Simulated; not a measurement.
# O2S2La2Cu2, BLYP: a self-consistent calculation at fixed positions

Program: an electronic-structure code (development build), plane waves with its own PAW datasets. The cell is a known structure type with other elements put in, at an estimated volume. It was generated, and needn't be a real material.

## Input

Lengths are in Å, energies in eV and positions fractional. Keys for the starting density, mixing and convergence are left out.

```yaml
crystal:
  lattice:
    - [4.00787356, 0.0, 0.0]
    - [0.0, 4.00787356, 0.0]
    - [0.0, 0.0, 8.58105284]
  atoms:
    - { symbol: O, position: [0.75, 0.25, 0.0] }
    - { symbol: O, position: [0.25, 0.75, 0.0] }
    - { symbol: S, position: [0.25, 0.25, 0.6678] }
    - { symbol: S, position: [0.75, 0.75, 0.3322] }
    - { symbol: La, position: [0.25, 0.25, 0.14671] }
    - { symbol: La, position: [0.75, 0.75, 0.85329] }
    - { symbol: Cu, position: [0.75, 0.25, 0.5] }
    - { symbol: Cu, position: [0.25, 0.75, 0.5] }
kpoints:
  mp_grid: { grid: [5, 5, 2], shift: [0.5, 0.5, 0.5] }
magnetization:
  spin_polarized: false
scf:
  occupations: { method: fermi_dirac }
  lower_state_search: "off"
hamiltonian:
  pseudopotentials: { kind: paw }
  xc: blyp
basis:
  ecutwfc: 420
```

## Result

- Free energy: -28770.0017 eV per cell, -3596.2502 eV per atom (its zero depends on the PAW datasets)
- Energy extrapolated to zero smearing: -28770.0017 eV per cell
- Valence electrons: 84
- k-points at the start of the run: 6
- Spin: not polarised

Electrons near each atom are the smooth valence density's integral over a sphere (radii in Å: O 0.95, S 1.32, La 1.40, Cu 1.40). The spheres may overlap, only waves up to 11 Å⁻¹ are summed, and the values aren't ionic charges.

| Atom | Electrons |
|---|---|
| O 1 | 5.75 |
| O 2 | 5.75 |
| S 3 | 5.44 |
| S 4 | 5.44 |
| La 5 | 8.31 |
| La 6 | 8.31 |
| Cu 7 | 18.45 |
| Cu 8 | 18.45 |

Long-wave Fourier components of the smooth valence density, as its integral over the cell times exp(-iG·r), in electrons:

| h k l | d, Å | Re | Im |
|---|---|---|---|
| 0 0 1 | 8.581 | -18.8 | 0.00 |
| 0 0 2 | 4.290 | 36.1 | 0.00 |
| 0 1 1 | 3.631 | -2.39 | 0.00 |
| 0 1 -1 | 3.631 | 2.39 | 0.00 |
| 1 0 1 | 3.631 | -2.39 | 0.00 |
| 1 0 -1 | 3.631 | 2.39 | 0.00 |
| 0 1 2 | 2.929 | -11.9 | 0.00 |
| 0 1 -2 | 2.929 | 11.9 | 0.00 |
| 1 0 2 | 2.929 | -11.9 | 0.00 |
| 1 0 -2 | 2.929 | 11.9 | 0.00 |
| 0 0 3 | 2.860 | -21.8 | 0.00 |
| 1 1 0 | 2.834 | 25.1 | 0.00 |
| 1 -1 0 | 2.834 | -25.1 | 0.00 |
| 1 1 1 | 2.691 | -21.1 | 0.00 |

This state isn't known to be the ground state.
